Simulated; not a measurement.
# Tl2C2, HSE06: a self-consistent calculation at fixed positions

Program: an electronic-structure code (development build), plane waves with its own PAW datasets. The cell is strained, with displaced atoms. It was generated, and needn't be a real material.

## Input

Lengths are in Å, energies in eV and positions fractional. Keys for the starting density, mixing and convergence are left out.

```yaml
crystal:
  lattice:
    - [4.10477, -0.064531, -4.023399]
    - [-0.059935, 3.930768, 0.004596]
    - [4.013828, -0.05534, 3.932458]
  atoms:
    - { symbol: Tl, position: [0.016805, 0.046381, 0.006504] }
    - { symbol: Tl, position: [0.483012, 0.921344, 0.549202] }
    - { symbol: C, position: [0.033356, 0.479624, 0.468384] }
    - { symbol: C, position: [0.528053, 0.488407, 0.01341] }
kpoints:
  mp_grid: { grid: [2, 3, 2], shift: [0, 0, 0] }
magnetization:
  spin_polarized: false
scf:
  occupations: { method: gaussian, width: 0.1783 }
hamiltonian:
  pseudopotentials: { kind: paw }
  xc: hse06
basis:
  ecutwfc: 420
```

## Result

The hybrid ran on the mesh above. Its free energy and density were then corrected to a 3×5×3 mesh, by adding the change that a PBE run showed between the two meshes.

- Free energy: -23382.4197 eV per cell, -5845.6049 eV per atom (its zero depends on the PAW datasets)
- Valence electrons: 34
- k-points at the start of the run: 8
- Spin: not polarised

Electrons near each atom are the smooth valence density's integral over a sphere (radii in Å: Tl 1.40, C 1.06). The spheres may overlap, only waves up to 11 Å⁻¹ are summed, and the values aren't ionic charges.

| Atom | Electrons |
|---|---|
| Tl 1 | 11.06 |
| Tl 2 | 11.06 |
| C 3 | 2.90 |
| C 4 | 2.89 |

Long-wave Fourier components of the smooth valence density, as its integral over the cell times exp(-iG·r), in electrons:

| h k l | d, Å | Re | Im |
|---|---|---|---|
| 1 0 0 | 5.745 | -0.02 | -2.35 |
| 0 0 1 | 5.617 | 0.54 | 1.80 |
| 1 0 1 | 4.057 | 11.9 | -2.31 |
| 1 0 -1 | 3.977 | 11.4 | 4.35 |
| 0 1 0 | 3.929 | 10.4 | 1.06 |
| 1 -1 0 | 3.278 | 0.47 | 4.44 |
| 0 1 -1 | 3.250 | 2.10 | -7.76 |
| 1 1 0 | 3.210 | 0.73 | -7.06 |
| 0 1 1 | 3.191 | -0.43 | -2.97 |
| 2 0 0 | 2.873 | 16.5 | -1.47 |
| 1 -1 1 | 2.866 | 15.4 | -4.18 |
| 0 0 2 | 2.809 | 15.2 | -3.82 |
| 1 -1 -1 | 2.798 | 16.1 | -0.36 |
| 1 1 -1 | 2.793 | 13.7 | 2.24 |

This state isn't known to be the ground state.
